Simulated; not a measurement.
# Te4Sc4, a composed functional: a self-consistent calculation at fixed positions

Program: an electronic-structure code (development build), plane waves with its own PAW datasets. The cell is strained, with displaced atoms. It was generated, and needn't be a real material.

## Input

Lengths are in Å, energies in eV and positions fractional. Keys for the starting density, mixing and convergence are left out.

```yaml
crystal:
  lattice:
    - [4.124897, 3.8e-05, -0.003447]
    - [-2.062415, 3.574811, 0.002734]
    - [-0.011444, 0.003876, 13.690202]
  atoms:
    - { symbol: Te, position: [0.300124, 0.66383, 0.255469] }
    - { symbol: Te, position: [0.664883, 0.317948, 0.760811] }
    - { symbol: Te, position: [0.991892, 0.985368, 0.99838] }
    - { symbol: Te, position: [0.000978, 0.005645, 0.504639] }
    - { symbol: Sc, position: [0.316911, 0.696165, 0.611214] }
    - { symbol: Sc, position: [0.688322, 0.364742, 0.105558] }
    - { symbol: Sc, position: [0.341582, 0.684142, 0.871604] }
    - { symbol: Sc, position: [0.690489, 0.335587, 0.392487] }
kpoints:
  mp_grid: { grid: [3, 3, 1], shift: [0, 0, 0] }
magnetization:
  spin_polarized: false
scf:
  occupations: { method: fermi_dirac }
hamiltonian:
  pseudopotentials: { kind: paw }
  xc: { exchange: pbe, correlation: pbe, exx: { coeff: 0.415 } }
basis:
  ecutwfc: 420
```

## Result

The hybrid ran on the mesh above. Its free energy and density were then corrected to a 5×5×2 mesh, by adding the change that a PBE run showed between the two meshes.

- Free energy: -36499.4803 eV per cell, -4562.4350 eV per atom (its zero depends on the PAW datasets)
- Valence electrons: 108
- k-points at the start of the run: 5
- Spin: not polarised

Electrons near each atom are the smooth valence density's integral over a sphere (radii in Å: Te 1.40, Sc 1.40). The spheres may overlap, only waves up to 11 Å⁻¹ are summed, and the values aren't ionic charges.

| Atom | Electrons |
|---|---|
| Te 1 | 14.22 |
| Te 2 | 14.31 |
| Te 3 | 14.38 |
| Te 4 | 14.43 |
| Sc 5 | 9.45 |
| Sc 6 | 9.41 |
| Sc 7 | 9.49 |
| Sc 8 | 9.43 |

Long-wave Fourier components of the smooth valence density, as its integral over the cell times exp(-iG·r), in electrons:

| h k l | d, Å | Re | Im |
|---|---|---|---|
| 0 0 1 | 13.690 | -0.19 | 1.90 |
| 0 0 2 | 6.845 | 5.74 | 2.58 |
| 0 0 3 | 4.563 | -3.01 | -0.66 |
| 0 1 0 | 3.575 | -2.03 | 1.85 |
| 1 0 0 | 3.573 | 0.71 | 0.21 |
| 1 -1 0 | 3.573 | -8.34 | -1.96 |
| 0 1 1 | 3.459 | 1.74 | 3.37 |
| 1 -1 -1 | 3.458 | -0.10 | -1.67 |
| 0 1 -1 | 3.458 | -4.04 | -2.73 |
| 1 0 -1 | 3.458 | 2.00 | 5.53 |
| 1 0 1 | 3.456 | -3.63 | -0.68 |
| 1 -1 1 | 3.456 | 4.10 | -2.04 |
| 0 0 4 | 3.422 | 15.8 | -8.39 |
| 1 -1 -2 | 3.170 | 30.4 | 0.04 |

This state isn't known to be the ground state.
